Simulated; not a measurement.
# WSr2O6Mn, a composed functional: a self-consistent calculation at fixed positions

Program: an electronic-structure code (development build), plane waves with its own PAW datasets. The cell is a known structure type with other elements put in, at an estimated volume. It was generated, and needn't be a real material.

## Input

Lengths are in Å, energies in eV and positions fractional. Keys for the starting density, mixing and convergence are left out.

```yaml
crystal:
  lattice:
    - [0.0, 4.01015, 4.01015]
    - [4.01015, 0.0, 4.01015]
    - [4.01015, 4.01015, 0.0]
  atoms:
    - { symbol: W, position: [0.0, 0.0, 0.0] }
    - { symbol: Sr, position: [0.25, 0.25, 0.25] }
    - { symbol: Sr, position: [0.75, 0.75, 0.75] }
    - { symbol: O, position: [0.75, 0.25, 0.25] }
    - { symbol: O, position: [0.25, 0.75, 0.25] }
    - { symbol: O, position: [0.25, 0.75, 0.75] }
    - { symbol: O, position: [0.75, 0.25, 0.75] }
    - { symbol: O, position: [0.25, 0.25, 0.75] }
    - { symbol: O, position: [0.75, 0.75, 0.25] }
    - { symbol: Mn, position: [0.5, 0.5, 0.5] }
kpoints:
  mp_grid: { grid: [4, 4, 4], shift: [0.0, 0.0, 0.0] }
magnetization:
  spin_polarized: false
scf:
  occupations: { method: fermi_dirac, width: 0.0446 }
  lower_state_search: "off"
hamiltonian:
  pseudopotentials: { kind: paw }
  xc: { exchange: r2scan, correlation: pbe }
basis:
  ecutwfc: 500
```

## Result

- Free energy: -24829.9084 eV per cell, -2482.9908 eV per atom (its zero depends on the PAW datasets)
- Energy extrapolated to zero smearing: -24829.8805 eV per cell
- Valence electrons: 85
- k-points at the start of the run: 8
- Spin: not polarised

Electrons near each atom are the smooth valence density's integral over a sphere (radii in Å: W 1.40, Sr 1.40, O 0.95, Mn 1.40). The spheres may overlap, only waves up to 11 Å⁻¹ are summed, and the values aren't ionic charges.

| Atom | Electrons |
|---|---|
| W 1 | 12.83 |
| Sr 2 | 7.97 |
| Sr 3 | 7.97 |
| O 4 | 5.75 |
| O 5 | 5.75 |
| O 6 | 5.75 |
| O 7 | 5.75 |
| O 8 | 5.75 |
| O 9 | 5.75 |
| Mn 10 | 15.04 |

Long-wave Fourier components of the smooth valence density, as the integral over the cell of the density times exp(-iG·r), in electrons:

| h k l | d, Å | Re | Im |
|---|---|---|---|
| 0 0 1 | 4.630 | -2.40 | 0.00 |
| 0 1 0 | 4.630 | -2.40 | 0.00 |
| 1 0 0 | 4.630 | -2.40 | 0.00 |
| 1 1 1 | 4.630 | -2.40 | 0.00 |
| 0 1 1 | 4.010 | 19.2 | 0.00 |
| 1 0 1 | 4.010 | 19.2 | 0.00 |
| 1 1 0 | 4.010 | 19.2 | 0.00 |
| 0 1 -1 | 2.836 | 16.5 | 0.00 |
| 1 0 -1 | 2.836 | 16.5 | 0.00 |
| 1 1 2 | 2.836 | 16.5 | 0.00 |
| 1 2 1 | 2.836 | 16.5 | 0.00 |
| 1 -1 0 | 2.836 | 16.5 | 0.00 |
| 2 1 1 | 2.836 | 16.5 | 0.00 |
| 0 1 2 | 2.418 | -3.51 | 0.00 |

This state isn't known to be the ground state. Spin polarisation was switched off, and a magnetic state may lie much lower.
